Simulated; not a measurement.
# Si2Se4Hg, PBE with spin-orbit coupling: a self-consistent calculation at fixed positions

Program: an electronic-structure code (development build), plane waves with its own PAW datasets. The cell is a known structure type with other elements put in, then strained and with its atoms displaced. It was generated, and needn't be a real material.

## Input

Lengths are in Å, energies in eV and positions fractional. Keys for the starting density, mixing and convergence are left out.

```yaml
crystal:
  lattice:
    - [0.010653, 5.641171, 0.008548]
    - [5.650697, 0.010653, 0.020838]
    - [2.811022, 2.817851, -5.223352]
  atoms:
    - { symbol: Si, position: [0.750393, 0.263954, 0.522967] }
    - { symbol: Se, position: [0.403722, 0.395657, 0.749004] }
    - { symbol: Se, position: [0.655698, 0.160989, 0.235643] }
    - { symbol: Se, position: [0.875702, 0.876, 0.767269] }
    - { symbol: Se, position: [0.131519, 0.627398, 0.253799] }
    - { symbol: Si, position: [0.508422, 0.479255, 0.023433] }
    - { symbol: Hg, position: [0.993857, 0.018678, 0.001432] }
kpoints:
  mp_grid: { grid: [4, 4, 4], shift: [0.0, 0.0, 0.0] }
magnetization:
  noncollinear: true
  spin_orbit: true
scf:
  occupations: { method: fermi_dirac }
hamiltonian:
  pseudopotentials: { kind: paw_fr }
  xc: pbe
basis:
  ecutwfc: 420
```

## Result

- Free energy: -37000.4974 eV per cell, -5285.7853 eV per atom (its zero depends on the PAW datasets)
- Energy extrapolated to zero smearing: -37000.4218 eV per cell
- Valence electrons: 92
- k-points at the start of the run: 36
- Spin: spinor wavefunctions, with every site's spin moment under 0.01 μB

Electrons near each atom are the smooth valence density's integral over a sphere (radii in Å: Si 1.40, Se 1.40, Hg 1.40). The spheres may overlap, only waves up to 11 Å⁻¹ are summed, and the values aren't ionic charges.

| Atom | Electrons |
|---|---|
| Si 1 | 3.47 |
| Se 2 | 15.26 |
| Se 3 | 15.46 |
| Se 4 | 15.25 |
| Se 5 | 15.17 |
| Si 6 | 3.60 |
| Hg 7 | 19.07 |

Long-wave Fourier components of the smooth valence density, as its integral over the cell times exp(-iG·r), in electrons:

| h k l | d, Å | Re | Im |
|---|---|---|---|
| 0 0 1 | 5.238 | 19.1 | -0.20 |
| 0 1 0 | 4.989 | 10.4 | -5.10 |
| 1 0 0 | 4.973 | 14.2 | 6.26 |
| 1 0 1 | 4.960 | 13.4 | -2.24 |
| 0 1 1 | 4.958 | 13.6 | 1.21 |
| 1 1 1 | 4.000 | 14.9 | -0.80 |
| 1 -1 0 | 3.985 | 14.7 | 1.10 |
| 1 1 0 | 3.190 | 24.2 | 42.7 |
| 1 -1 1 | 3.176 | 16.1 | 46.4 |
| 1 1 2 | 3.168 | 5.56 | -45.8 |
| 1 -1 -1 | 3.167 | 15.1 | -42.6 |
| 0 1 -1 | 2.980 | 15.2 | -1.82 |
| 1 0 -1 | 2.973 | 12.1 | 4.11 |
| 1 0 2 | 2.965 | 12.0 | 2.43 |

This state isn't known to be the ground state.
